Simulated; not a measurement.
# Hg2I4O8, PBE: a self-consistent calculation at fixed positions

Program: an electronic-structure code (development build), plane waves with its own PAW datasets. The cell is a known structure type with other elements put in, then strained and with its atoms displaced. It was generated, and needn't be a real material.

## Input

Lengths are in Å, energies in eV and positions fractional. Keys for the starting density, mixing and convergence are left out.

```yaml
crystal:
  lattice:
    - [0.061948, 5.071571, 5.167511]
    - [5.197715, 0.050446, 5.179013]
    - [5.308617, 5.193975, -0.060456]
  atoms:
    - { symbol: Hg, position: [0.373435, 0.379579, 0.346107] }
    - { symbol: Hg, position: [0.588383, 0.664899, 0.626112] }
    - { symbol: I, position: [0.991722, 0.998109, 0.994049] }
    - { symbol: I, position: [0.507085, 0.019321, 0.972035] }
    - { symbol: I, position: [0.015514, 0.985223, 0.504043] }
    - { symbol: I, position: [0.007556, 0.482802, 0.996136] }
    - { symbol: O, position: [0.221708, 0.239023, 0.226604] }
    - { symbol: O, position: [0.198932, 0.758706, 0.777995] }
    - { symbol: O, position: [0.241915, 0.226704, 0.810754] }
    - { symbol: O, position: [0.740626, 0.202899, 0.784006] }
    - { symbol: O, position: [0.797502, 0.233732, 0.218512] }
    - { symbol: O, position: [0.787577, 0.75435, 0.777399] }
    - { symbol: O, position: [0.22729, 0.791658, 0.258019] }
    - { symbol: O, position: [0.783873, 0.780582, 0.188054] }
kpoints:
  mp_grid: { grid: [3, 3, 3], shift: [0.0, 0.0, 0.0] }
magnetization:
  spin_polarized: false
scf:
  occupations: { method: fermi_dirac }
  lower_state_search: "off"
hamiltonian:
  pseudopotentials: { kind: paw }
  xc: pbe
basis:
  ecutwfc: 420
```

## Result

- Free energy: -62194.0092 eV per cell, -4442.4292 eV per atom (its zero depends on the PAW datasets)
- Energy extrapolated to zero smearing: -62193.9195 eV per cell
- Valence electrons: 156
- k-points at the start of the run: 14
- Spin: not polarised

Electrons near each atom are the smooth valence density's integral over a sphere (radii in Å: Hg 1.40, I 1.40, O 0.95). The spheres may overlap, only waves up to 11 Å⁻¹ are summed, and the values aren't ionic charges.

| Atom | Electrons |
|---|---|
| Hg 1 | 18.34 |
| Hg 2 | 18.37 |
| I 3 | 14.76 |
| I 4 | 14.80 |
| I 5 | 14.74 |
| I 6 | 14.79 |
| O 7 | 5.44 |
| O 8 | 5.45 |
| O 9 | 5.47 |
| O 10 | 5.45 |
| O 11 | 5.40 |
| O 12 | 5.45 |
| O 13 | 5.39 |
| O 14 | 5.42 |

Long-wave Fourier components of the smooth valence density, as its integral over the cell times exp(-iG·r), in electrons:

| h k l | d, Å | Re | Im |
|---|---|---|---|
| 0 0 1 | 6.091 | 15.2 | 1.64 |
| 1 1 1 | 5.997 | -9.50 | 2.52 |
| 0 1 0 | 5.920 | 13.3 | 1.33 |
| 1 0 0 | 5.901 | 9.13 | -4.01 |
| 0 1 1 | 5.220 | -6.62 | -2.85 |
| 1 1 0 | 5.203 | 0.40 | 5.01 |
| 1 0 1 | 5.105 | 0.99 | 1.06 |
| 1 1 2 | 3.712 | -30.3 | -7.05 |
| 1 0 -1 | 3.702 | 30.7 | 6.44 |
| 0 1 -1 | 3.669 | 29.6 | -13.1 |
| 1 2 1 | 3.668 | -30.0 | 6.60 |
| 2 1 1 | 3.619 | -30.2 | -1.90 |
| 1 -1 0 | 3.590 | 27.7 | 4.57 |
| 0 1 2 | 3.182 | 40.7 | 2.85 |

This state isn't known to be the ground state.
